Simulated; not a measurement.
# Br4Zn7N4, r2SCAN: a self-consistent calculation at fixed positions

Program: an electronic-structure code (development build), plane waves with its own PAW datasets. The cell is a crystal's, with a point defect. It was generated, and needn't be a real material.

## Input

Lengths are in Å, energies in eV and positions fractional. Keys for the starting density, mixing and convergence are left out.

```yaml
crystal:
  lattice:
    - [6.009263, -0.282341, 0.01864]
    - [-0.347141, 7.396854, 0.096577]
    - [0.018257, 0.076934, 6.06185]
  atoms:
    - { symbol: Br, position: [0.419651, 0.382617, 0.369406] }
    - { symbol: Br, position: [0.579867, 0.620263, 0.874216] }
    - { symbol: Br, position: [0.07419, 0.881496, 0.879137] }
    - { symbol: Br, position: [0.916063, 0.119265, 0.378037] }
    - { symbol: Zn, position: [0.632008, 0.678798, 0.346093] }
    - { symbol: Zn, position: [0.369706, 0.323832, 0.847997] }
    - { symbol: Zn, position: [0.865252, 0.183308, 0.838332] }
    - { symbol: Zn, position: [0.136392, 0.815476, 0.342571] }
    - { symbol: Zn, position: [0.48208, 0.96992, 0.649769] }
    - { symbol: Zn, position: [0.020441, 0.470907, 0.155198] }
    - { symbol: Zn, position: [0.988223, 0.530226, 0.656881] }
    - { symbol: "N", position: [0.429563, 0.871084, 0.369774] }
    - { symbol: "N", position: [0.568855, 0.126393, 0.876636] }
    - { symbol: "N", position: [0.065719, 0.374468, 0.874937] }
    - { symbol: "N", position: [0.927256, 0.623821, 0.379792] }
kpoints:
  mp_grid: { grid: [3, 3, 3], shift: [0.0, 0.5, 0.0] }
magnetization:
  spin_polarized: false
scf:
  occupations: { method: methfessel_paxton, width: 0.0353 }
  lower_state_search: "off"
hamiltonian:
  pseudopotentials: { kind: paw }
  xc: r2scan
basis:
  ecutwfc: 500
```

## Result

- Free energy: -35992.7978 eV per cell, -2399.5199 eV per atom (its zero depends on the PAW datasets)
- Energy extrapolated to zero smearing: -35992.7975 eV per cell
- Valence electrons: 132
- k-points at the start of the run: 14
- Spin: not polarised

Electrons near each atom are the smooth valence density's integral over a sphere (radii in Å: Br 1.40, Zn 1.40, N 1.02). The spheres may overlap, only waves up to 11 Å⁻¹ are summed, and the values aren't ionic charges.

| Atom | Electrons |
|---|---|
| Br 1 | 6.13 |
| Br 2 | 6.15 |
| Br 3 | 6.09 |
| Br 4 | 6.08 |
| Zn 5 | 11.68 |
| Zn 6 | 11.60 |
| Zn 7 | 12.06 |
| Zn 8 | 12.03 |
| Zn 9 | 11.73 |
| Zn 10 | 11.63 |
| Zn 11 | 11.87 |
| N 12 | 4.83 |
| N 13 | 4.82 |
| N 14 | 5.14 |
| N 15 | 5.10 |

Long-wave Fourier components of the smooth valence density, as its integral over the cell times exp(-iG·r), in electrons:

| h k l | d, Å | Re | Im |
|---|---|---|---|
| 0 1 0 | 7.370 | -11.7 | 2.30 |
| 0 0 1 | 6.060 | -6.11 | 8.55 |
| 1 0 0 | 5.989 | 10.2 | -1.32 |
| 1 -1 0 | 4.878 | -17.1 | 1.57 |
| 0 1 1 | 4.742 | 19.2 | -14.9 |
| 0 1 -1 | 4.622 | -30.8 | -30.6 |
| 1 1 0 | 4.448 | -16.2 | -2.26 |
| 1 0 1 | 4.277 | 3.78 | -8.09 |
| 1 0 -1 | 4.243 | 6.90 | 6.17 |
| 1 -1 -1 | 3.820 | 11.2 | 15.4 |
| 1 -1 1 | 3.780 | 0.33 | 0.27 |
| 0 2 0 | 3.685 | 3.05 | 3.31 |
| 1 1 1 | 3.624 | -3.08 | 0.25 |
| 1 1 -1 | 3.549 | 12.8 | 14.0 |

This state isn't known to be the ground state.
